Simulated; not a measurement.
# Sn12Hf4, PBE: a self-consistent calculation at fixed positions

Program: an electronic-structure code (development build), plane waves with its own PAW datasets. The cell is a known structure type with other elements put in, then strained and with its atoms displaced. It was generated, and needn't be a real material.

## Input

Lengths are in Å, energies in eV and positions fractional. Keys for the starting density, mixing and convergence are left out.

```yaml
crystal:
  lattice:
    - [3.160486, 5.588496, 0.018861]
    - [-3.246826, 5.638344, 0.012714]
    - [0.0101, 0.02995, 10.640945]
  atoms:
    - { symbol: Sn, position: [0.507337, 0.501171, 0.009994] }
    - { symbol: Sn, position: [0.508204, 0.995518, 0.524625] }
    - { symbol: Sn, position: [0.016722, 0.491727, 0.991757] }
    - { symbol: Sn, position: [0.47528, 0.517026, 0.491009] }
    - { symbol: Sn, position: [0.4831, 0.013785, 0.995164] }
    - { symbol: Sn, position: [0.988726, 0.516922, 0.510729] }
    - { symbol: Sn, position: [0.842732, 0.8314, 0.252105] }
    - { symbol: Sn, position: [0.161866, 0.646882, 0.759269] }
    - { symbol: Sn, position: [0.364607, 0.812287, 0.248774] }
    - { symbol: Sn, position: [0.176657, 0.159655, 0.747743] }
    - { symbol: Sn, position: [0.821234, 0.327014, 0.247399] }
    - { symbol: Sn, position: [0.651175, 0.184888, 0.762118] }
    - { symbol: Hf, position: [0.313606, 0.337914, 0.260282] }
    - { symbol: Hf, position: [0.647663, 0.683892, 0.740109] }
    - { symbol: Hf, position: [0.025025, 0.982476, 0.005201] }
    - { symbol: Hf, position: [0.016922, 0.995118, 0.506131] }
kpoints:
  mp_grid: { grid: [3, 3, 2], shift: [0.0, 0.5, 0.0] }
magnetization:
  spin_polarized: false
scf:
  occupations: { method: fermi_dirac }
  lower_state_search: "off"
hamiltonian:
  pseudopotentials: { kind: paw }
  xc: pbe
basis:
  ecutwfc: 420
```

## Result

- Free energy: -135174.2519 eV per cell, -8448.3907 eV per atom (its zero depends on the PAW datasets)
- Energy extrapolated to zero smearing: -135174.0737 eV per cell
- Valence electrons: 272
- k-points at the start of the run: 10
- Spin: not polarised

Electrons near each atom are the smooth valence density's integral over a sphere (radii in Å: Sn 1.40, Hf 1.40). The spheres may overlap, only waves up to 11 Å⁻¹ are summed, and the values aren't ionic charges.

| Atom | Electrons |
|---|---|
| Sn 1 | 12.28 |
| Sn 2 | 12.32 |
| Sn 3 | 12.27 |
| Sn 4 | 12.30 |
| Sn 5 | 12.28 |
| Sn 6 | 12.29 |
| Sn 7 | 12.25 |
| Sn 8 | 12.30 |
| Sn 9 | 12.29 |
| Sn 10 | 12.33 |
| Sn 11 | 12.27 |
| Sn 12 | 12.27 |
| Hf 13 | 23.77 |
| Hf 14 | 23.85 |
| Hf 15 | 23.80 |
| Hf 16 | 23.78 |

Long-wave Fourier components of the smooth valence density, as its integral over the cell times exp(-iG·r), in electrons:

| h k l | d, Å | Re | Im |
|---|---|---|---|
| 0 0 1 | 10.641 | -1.27 | 2.53 |
| 1 1 0 | 5.613 | 8.67 | -1.65 |
| 0 1 0 | 5.602 | 9.59 | 5.36 |
| 1 0 0 | 5.528 | 7.68 | -10.4 |
| 0 0 2 | 5.320 | -0.46 | -3.89 |
| 1 1 1 | 4.976 | 19.9 | -4.77 |
| 0 1 1 | 4.959 | -16.8 | 1.23 |
| 0 1 -1 | 4.955 | 18.6 | -6.80 |
| 1 1 -1 | 4.953 | -15.1 | 5.48 |
| 1 0 1 | 4.914 | -15.7 | -5.28 |
| 1 0 -1 | 4.896 | 17.2 | 1.08 |
| 1 1 2 | 3.872 | 24.8 | -1.08 |
| 0 1 2 | 3.860 | 35.7 | -2.14 |
| 0 1 -2 | 3.856 | 26.1 | 8.20 |

This state isn't known to be the ground state.
